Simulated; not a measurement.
# SO6, BLYP: a self-consistent calculation at fixed positions

Program: an electronic-structure code (development build), plane waves with its own PAW datasets. The system is an isolated atom, molecule or cluster in a periodic box.

## Input

Lengths are in Å, energies in eV and positions fractional. Keys for the starting density, mixing and convergence are left out.

```yaml
crystal:
  lattice:
    - [13.48964, 0.0, 0.0]
    - [0.0, 13.219726, 0.0]
    - [0.0, 0.0, 13.286582]
  atoms:
    - { symbol: S, position: [0.501003588, 0.497710677, 0.498263539] }
    - { symbol: O, position: [0.520134743, 0.597300194, 0.548350864] }
    - { symbol: O, position: [0.492455859, 0.452464977, 0.599326518] }
    - { symbol: O, position: [0.485519197, 0.402699806, 0.452862293] }
    - { symbol: O, position: [0.518895512, 0.548106102, 0.400673482] }
    - { symbol: O, position: [0.605357825, 0.476879616, 0.502346659] }
    - { symbol: O, position: [0.394642175, 0.523497372, 0.495461582] }
kpoints:
  mp_grid: { grid: [1, 1, 1], shift: [0.0, 0.0, 0.0] }
magnetization:
  spin_polarized: false
scf:
  occupations: { method: fermi_dirac }
  lower_state_search: "off"
hamiltonian:
  pseudopotentials: { kind: paw }
  xc: blyp
basis:
  ecutwfc: 420
```

## Result

- Free energy: -4301.3406 eV per cell, -614.4772 eV per atom (its zero depends on the PAW datasets)
- Energy extrapolated to zero smearing: -4301.3401 eV per cell
- Valence electrons: 42
- k-points at the start of the run: 1
- Spin: not polarised

Electrons near each atom are the smooth valence density's integral over a sphere (radii in Å: S 1.32, O 0.95). The spheres may overlap, only waves up to 11 Å⁻¹ are summed, and the values aren't ionic charges.

| Atom | Electrons |
|---|---|
| S 1 | 13.69 |
| O 2 | 5.67 |
| O 3 | 5.71 |
| O 4 | 5.84 |
| O 5 | 5.71 |
| O 6 | 5.78 |
| O 7 | 5.72 |

Long-wave Fourier components of the smooth valence density, as its integral over the cell times exp(-iG·r), in electrons:

| h k l | d, Å | Re | Im |
|---|---|---|---|
| 1 0 0 | 13.490 | -38.4 | 0.65 |
| 0 0 1 | 13.287 | -38.2 | -0.10 |
| 0 1 0 | 13.220 | -38.2 | -0.04 |
| 1 0 1 | 9.466 | 34.9 | -0.48 |
| 1 0 -1 | 9.466 | 34.8 | -0.61 |
| 1 1 0 | 9.442 | 34.8 | -0.51 |
| 1 -1 0 | 9.442 | 34.8 | -0.65 |
| 0 1 1 | 9.371 | 34.9 | 0.15 |
| 0 1 -1 | 9.371 | 34.7 | -0.05 |
| 1 1 1 | 7.696 | -31.8 | 0.37 |
| 1 1 -1 | 7.696 | -31.5 | 0.45 |
| 1 -1 1 | 7.696 | -31.4 | 0.47 |
| 1 -1 -1 | 7.696 | -31.4 | 0.66 |
| 2 0 0 | 6.745 | 29.5 | -1.22 |

This state isn't known to be the ground state.
